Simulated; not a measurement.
# Ca2I2, PBE: a self-consistent calculation at fixed positions

Program: an electronic-structure code (development build), plane waves with its own PAW datasets. The cell is a known structure type with other elements put in, then strained and with its atoms displaced. It was generated, and needn't be a real material.

## Input

Lengths are in Å, energies in eV and positions fractional. Keys for the starting density, mixing and convergence are left out.

```yaml
crystal:
  lattice:
    - [4.485148, 0.12028, -0.024406]
    - [-2.138408, 3.937407, 0.137912]
    - [-2.249737, 1.521488, 7.843123]
  atoms:
    - { symbol: Ca, position: [0.267997, 0.795329, 0.707881] }
    - { symbol: Ca, position: [0.735137, 0.232713, 0.286756] }
    - { symbol: I, position: [0.004175, 0.993513, 0.00319] }
    - { symbol: I, position: [0.500396, 0.494439, 0.460369] }
kpoints:
  mp_grid: { grid: [5, 5, 3], shift: [0.5, 0.0, 0.0] }
magnetization:
  spin_polarized: false
scf:
  occupations: { method: fermi_dirac }
  lower_state_search: "off"
hamiltonian:
  pseudopotentials: { kind: paw }
  xc: pbe
basis:
  ecutwfc: 420
```

## Result

- Free energy: -18662.7764 eV per cell, -4665.6941 eV per atom (its zero depends on the PAW datasets)
- Energy extrapolated to zero smearing: -18662.7258 eV per cell
- Valence electrons: 54
- k-points at the start of the run: 38
- Spin: not polarised

Electrons near each atom are the smooth valence density's integral over a sphere (radii in Å: Ca 1.40, I 1.40). The spheres may overlap, only waves up to 11 Å⁻¹ are summed, and the values aren't ionic charges.

| Atom | Electrons |
|---|---|
| Ca 1 | 8.42 |
| Ca 2 | 8.55 |
| I 3 | 15.11 |
| I 4 | 15.22 |

Long-wave Fourier components of the smooth valence density, as its integral over the cell times exp(-iG·r), in electrons:

| h k l | d, Å | Re | Im |
|---|---|---|---|
| 0 0 1 | 7.777 | -3.94 | -4.23 |
| 1 0 0 | 3.954 | -1.30 | -0.20 |
| 0 1 0 | 3.889 | 2.80 | -0.22 |
| 0 0 2 | 3.888 | 11.1 | 4.95 |
| 0 1 1 | 3.849 | 10.4 | 4.67 |
| 1 -1 -1 | 3.795 | 2.61 | 2.87 |
| 1 0 -1 | 3.759 | 11.2 | -2.78 |
| 1 -1 0 | 3.586 | 10.6 | -2.20 |
| 1 0 1 | 3.329 | 33.6 | 2.25 |
| 1 -1 -2 | 3.259 | 31.0 | -5.26 |
| 0 1 -1 | 3.198 | 31.5 | -2.72 |
| 0 1 2 | 3.132 | 4.90 | -5.56 |
| 1 0 -2 | 3.006 | 7.59 | 4.76 |
| 1 -1 1 | 2.897 | 3.75 | -2.53 |

This state isn't known to be the ground state.
